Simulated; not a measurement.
# LuKS2, r2SCAN: a self-consistent calculation at fixed positions

Program: an electronic-structure code (development build), plane waves with its own PAW datasets. The cell matches entry 2105802 of the Crystallography Open Database, at 1.030 times its volume per atom.

## Input

Lengths are in Å, energies in eV and positions fractional. Keys for the starting density, mixing and convergence are left out.

```yaml
crystal:
  lattice:
    - [3.988164, 0.0, 0.0]
    - [-1.994082, 3.453857, 0.0]
    - [-1.994082, 1.151286, 7.362632]
  atoms:
    - { symbol: Lu, position: [0.5, 0.5, 0.5] }
    - { symbol: K, position: [0.0, 0.0, 0.0] }
    - { symbol: S, position: [0.23369, 0.76631, 0.70107] }
    - { symbol: S, position: [0.76631, 0.23369, 0.29893] }
kpoints:
  mp_grid: { grid: [5, 5, 3], shift: [0.0, 0.0, 0.0] }
magnetization:
  spin_polarized: false
scf:
  occupations: { method: fermi_dirac }
  lower_state_search: "off"
hamiltonian:
  pseudopotentials: { kind: paw }
  xc: r2scan
basis:
  ecutwfc: 500
```

## Result

- Free energy: -18106.3611 eV per cell, -4526.5903 eV per atom (its zero depends on the PAW datasets)
- Energy extrapolated to zero smearing: -18106.3611 eV per cell
- Valence electrons: 46
- k-points at the start of the run: 24
- Spin: not polarised

Electrons near each atom are the smooth valence density's integral over a sphere (radii in Å: Lu 1.40, K 1.40, S 1.32). The spheres may overlap, only waves up to 11 Å⁻¹ are summed, and the values aren't ionic charges.

| Atom | Electrons |
|---|---|
| Lu 1 | 22.75 |
| K 2 | 7.86 |
| S 3 | 5.42 |
| S 4 | 5.42 |

Long-wave Fourier components of the smooth valence density, as its integral over the cell times exp(-iG·r), in electrons:

| h k l | d, Å | Re | Im |
|---|---|---|---|
| 0 0 1 | 7.363 | -18.4 | 0.00 |
| 0 0 2 | 3.681 | 19.0 | 0.00 |
| 0 1 0 | 3.412 | -12.0 | 0.00 |
| 1 0 0 | 3.412 | -12.0 | 0.00 |
| 1 -1 -1 | 3.412 | -12.0 | 0.00 |
| 0 1 1 | 3.296 | 17.4 | 0.00 |
| 1 -1 0 | 3.296 | 17.4 | 0.00 |
| 1 0 -1 | 3.296 | 17.4 | 0.00 |
| 0 1 -1 | 2.928 | 26.6 | 0.00 |
| 1 0 1 | 2.928 | 26.6 | 0.00 |
| 1 -1 -2 | 2.928 | 26.6 | 0.00 |
| 0 1 2 | 2.721 | -9.40 | 0.00 |
| 1 0 -2 | 2.721 | -9.40 | 0.00 |
| 1 -1 1 | 2.721 | -9.40 | 0.00 |

This state isn't known to be the ground state.
